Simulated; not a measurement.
# Li3InF, r2SCAN: a self-consistent calculation at fixed positions

Program: an electronic-structure code (development build), plane waves with its own PAW datasets. The cell is a known structure type with other elements put in, at an estimated volume. It was generated, and needn't be a real material.

## Input

Lengths are in Å, energies in eV and positions fractional. Keys for the starting density, mixing and convergence are left out.

```yaml
crystal:
  lattice:
    - [4.190506, 0.0, 0.0]
    - [0.0, 4.190506, 0.0]
    - [0.0, 0.0, 4.190506]
  atoms:
    - { symbol: Li, position: [0.5, 0.5, 0.0] }
    - { symbol: Li, position: [0.0, 0.5, 0.5] }
    - { symbol: Li, position: [0.5, 0.0, 0.5] }
    - { symbol: In, position: [0.0, 0.0, 0.0] }
    - { symbol: F, position: [0.5, 0.5, 0.5] }
kpoints:
  mp_grid: { grid: [4, 4, 4], shift: [0.5, 0.5, 0.5] }
magnetization:
  spin_polarized: false
scf:
  occupations: { method: fermi_dirac }
  lower_state_search: "off"
hamiltonian:
  pseudopotentials: { kind: paw }
  xc: r2scan
basis:
  ecutwfc: 500
```

## Result

- Free energy: -7040.6591 eV per cell, -1408.1318 eV per atom (its zero depends on the PAW datasets)
- Energy extrapolated to zero smearing: -7040.6582 eV per cell
- Valence electrons: 29
- k-points at the start of the run: 4
- Spin: not polarised

Electrons near each atom are the smooth valence density's integral over a sphere (radii in Å: Li 1.40, In 1.40, F 0.96). The spheres may overlap, only waves up to 11 Å⁻¹ are summed, and the values aren't ionic charges.

| Atom | Electrons |
|---|---|
| Li 1 | 2.82 |
| Li 2 | 2.82 |
| Li 3 | 2.82 |
| In 4 | 11.49 |
| F 5 | 6.74 |

Long-wave Fourier components of the smooth valence density, as its integral over the cell times exp(-iG·r), in electrons:

| h k l | d, Å | Re | Im |
|---|---|---|---|
| 0 0 1 | 4.191 | 1.24 | 0.00 |
| 0 1 0 | 4.191 | 1.24 | 0.00 |
| 1 0 0 | 4.191 | 1.24 | 0.00 |
| 0 1 1 | 2.963 | 11.1 | 0.00 |
| 0 1 -1 | 2.963 | 11.1 | 0.00 |
| 1 0 1 | 2.963 | 11.1 | 0.00 |
| 1 0 -1 | 2.963 | 11.1 | 0.00 |
| 1 1 0 | 2.963 | 11.1 | 0.00 |
| 1 -1 0 | 2.963 | 11.1 | 0.00 |
| 1 1 1 | 2.419 | 6.07 | 0.00 |
| 1 1 -1 | 2.419 | 6.07 | 0.00 |
| 1 -1 1 | 2.419 | 6.07 | 0.00 |
| 1 -1 -1 | 2.419 | 6.07 | 0.00 |
| 0 0 2 | 2.095 | 13.9 | 0.00 |

This state isn't known to be the ground state.
